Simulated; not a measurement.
# O10V4Na2, a composed functional: a self-consistent calculation at fixed positions

Program: an electronic-structure code (development build), plane waves with its own PAW datasets. The cell matches entry 1521681 of the Crystallography Open Database, at 1.000 times its volume per atom.

## Input

Lengths are in Å, energies in eV and positions fractional. Keys for the starting density, mixing and convergence are left out.

```yaml
crystal:
  lattice:
    - [11.287, 0.0, 0.0]
    - [0.0, 3.621, 0.0]
    - [0.0, 0.0, 4.598]
  atoms:
    - { symbol: O, position: [0.0, 0.0, 0.983] }
    - { symbol: O, position: [0.5, 0.5, 0.017] }
    - { symbol: O, position: [0.137, 0.0, 0.443] }
    - { symbol: O, position: [0.863, 0.0, 0.443] }
    - { symbol: O, position: [0.637, 0.5, 0.557] }
    - { symbol: O, position: [0.363, 0.5, 0.557] }
    - { symbol: V, position: [0.152, 0.0, 0.113] }
    - { symbol: V, position: [0.848, 0.0, 0.113] }
    - { symbol: V, position: [0.652, 0.5, 0.887] }
    - { symbol: V, position: [0.348, 0.5, 0.887] }
    - { symbol: O, position: [0.68, 0.0, 0.007] }
    - { symbol: O, position: [0.32, 0.0, 0.007] }
    - { symbol: O, position: [0.18, 0.5, 0.993] }
    - { symbol: O, position: [0.82, 0.5, 0.993] }
    - { symbol: Na, position: [0.5, 0.0, 0.344] }
    - { symbol: Na, position: [0.0, 0.5, 0.656] }
kpoints:
  mp_grid: { grid: [2, 5, 4], shift: [0.0, 0.5, 0.0] }
magnetization:
  spin_polarized: false
scf:
  occupations: { method: fermi_dirac }
  lower_state_search: "off"
hamiltonian:
  pseudopotentials: { kind: paw }
  xc: { exchange: { rpw86: 0.77, slater: 0.23 }, correlation: lyp }
basis:
  ecutwfc: 420
```

## Result

- Free energy: -20317.9348 eV per cell, -1269.8709 eV per atom (its zero depends on the PAW datasets)
- Energy extrapolated to zero smearing: -20317.8609 eV per cell
- Valence electrons: 130
- k-points at the start of the run: 18
- Spin: not polarised

Electrons near each atom are the smooth valence density's integral over a sphere (radii in Å: O 0.95, V 1.40, Na 1.40). The spheres may overlap, only waves up to 11 Å⁻¹ are summed, and the values aren't ionic charges.

| Atom | Electrons |
|---|---|
| O 1 | 5.77 |
| O 2 | 5.77 |
| O 3 | 5.84 |
| O 4 | 5.84 |
| O 5 | 5.84 |
| O 6 | 5.84 |
| V 7 | 14.58 |
| V 8 | 14.58 |
| V 9 | 14.58 |
| V 10 | 14.58 |
| O 11 | 5.78 |
| O 12 | 5.78 |
| O 13 | 5.78 |
| O 14 | 5.78 |
| Na 15 | 8.35 |
| Na 16 | 8.35 |

Long-wave Fourier components of the smooth valence density, as its integral over the cell times exp(-iG·r), in electrons:

| h k l | d, Å | Re | Im |
|---|---|---|---|
| 2 0 0 | 5.644 | -5.07 | 0.00 |
| 0 0 1 | 4.598 | 34.8 | 0.00 |
| 1 0 1 | 4.258 | 0.00 | -5.76 |
| 1 0 -1 | 4.258 | 0.00 | 5.76 |
| 2 0 1 | 3.565 | -16.9 | 0.00 |
| 2 0 -1 | 3.565 | -16.9 | 0.00 |
| 1 1 0 | 3.448 | 20.7 | 0.00 |
| 1 -1 0 | 3.448 | 20.7 | 0.00 |
| 3 0 1 | 2.912 | 0.00 | 36.6 |
| 3 0 -1 | 2.912 | 0.00 | -36.6 |
| 0 1 1 | 2.845 | 0.00 | -37.5 |
| 0 1 -1 | 2.845 | 0.00 | 37.5 |
| 4 0 0 | 2.822 | -22.3 | 0.00 |
| 1 1 1 | 2.759 | 11.5 | 0.00 |

This state isn't known to be the ground state.
